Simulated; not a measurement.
# MgAlF5Bi2Pd2, a composed functional: a self-consistent calculation at fixed positions

Program: an electronic-structure code (development build), plane waves with its own PAW datasets. The cell is a stack of two films. It was generated, and needn't be a real material.

## Input

Lengths are in Å, energies in eV and positions fractional. Keys for the starting density, mixing and convergence are left out.

```yaml
crystal:
  lattice:
    - [4.751994, -0.000514, -0.022713]
    - [0.07061, -5.548705, -0.020493]
    - [-0.033924, 0.026027, 7.113777]
  atoms:
    - { symbol: Mg, position: [0.69296, 0.20649, 0.396542] }
    - { symbol: Al, position: [0.2093, 0.714337, 0.388247] }
    - { symbol: F, position: [0.430487, 0.9462, 0.388052] }
    - { symbol: F, position: [0.965262, 0.475775, 0.385382] }
    - { symbol: F, position: [0.332844, 0.592114, 0.165204] }
    - { symbol: F, position: [0.989173, 0.924051, 0.253803] }
    - { symbol: F, position: [0.660065, 0.245717, 0.060187] }
    - { symbol: Bi, position: [0.268782, 0.196489, 0.572506] }
    - { symbol: Bi, position: [0.280828, 0.689863, 0.908468] }
    - { symbol: Pd, position: [0.761507, 0.952208, 0.740207] }
    - { symbol: Pd, position: [0.770908, 0.438838, 0.743081] }
kpoints:
  mp_grid: { grid: [4, 3, 3], shift: [0.0, 0.0, 0.5] }
magnetization:
  spin_polarized: false
scf:
  occupations: { method: fermi_dirac }
  lower_state_search: "off"
hamiltonian:
  pseudopotentials: { kind: paw }
  xc: { exchange: r2scan, correlation: pbesol }
basis:
  ecutwfc: 500
```

## Result

- Free energy: -45367.4521 eV per cell, -4124.3138 eV per atom (its zero depends on the PAW datasets)
- Energy extrapolated to zero smearing: -45367.3899 eV per cell
- Valence electrons: 114
- k-points at the start of the run: 19
- Spin: not polarised

Electrons near each atom are the smooth valence density's integral over a sphere (radii in Å: Mg 1.40, Al 1.40, F 0.96, Bi 1.40, Pd 1.40). The spheres may overlap, only waves up to 11 Å⁻¹ are summed, and the values aren't ionic charges.

| Atom | Electrons |
|---|---|
| Mg 1 | 9.46 |
| Al 2 | 4.13 |
| F 3 | 6.96 |
| F 4 | 6.85 |
| F 5 | 6.90 |
| F 6 | 6.79 |
| F 7 | 6.67 |
| Bi 8 | 13.06 |
| Bi 9 | 12.88 |
| Pd 10 | 17.18 |
| Pd 11 | 17.20 |

Long-wave Fourier components of the smooth valence density, as its integral over the cell times exp(-iG·r), in electrons:

| h k l | d, Å | Re | Im |
|---|---|---|---|
| 0 0 1 | 7.113 | -11.9 | 15.4 |
| 0 1 0 | 5.549 | 2.22 | -7.17 |
| 1 0 0 | 4.751 | -2.72 | 13.5 |
| 0 1 -1 | 4.391 | -11.0 | 19.7 |
| 0 1 1 | 4.360 | -10.2 | 15.2 |
| 1 0 -1 | 3.969 | 13.3 | -2.73 |
| 1 0 1 | 3.934 | -20.6 | -2.69 |
| 1 1 0 | 3.632 | 12.7 | 7.55 |
| 1 -1 0 | 3.586 | -21.1 | 0.40 |
| 0 0 2 | 3.557 | -17.2 | 8.65 |
| 1 1 -1 | 3.251 | 18.2 | 15.3 |
| 1 1 1 | 3.219 | 28.3 | 0.25 |
| 1 -1 -1 | 3.206 | -1.88 | 1.46 |
| 1 -1 1 | 3.199 | -4.10 | 15.0 |

This state isn't known to be the ground state.
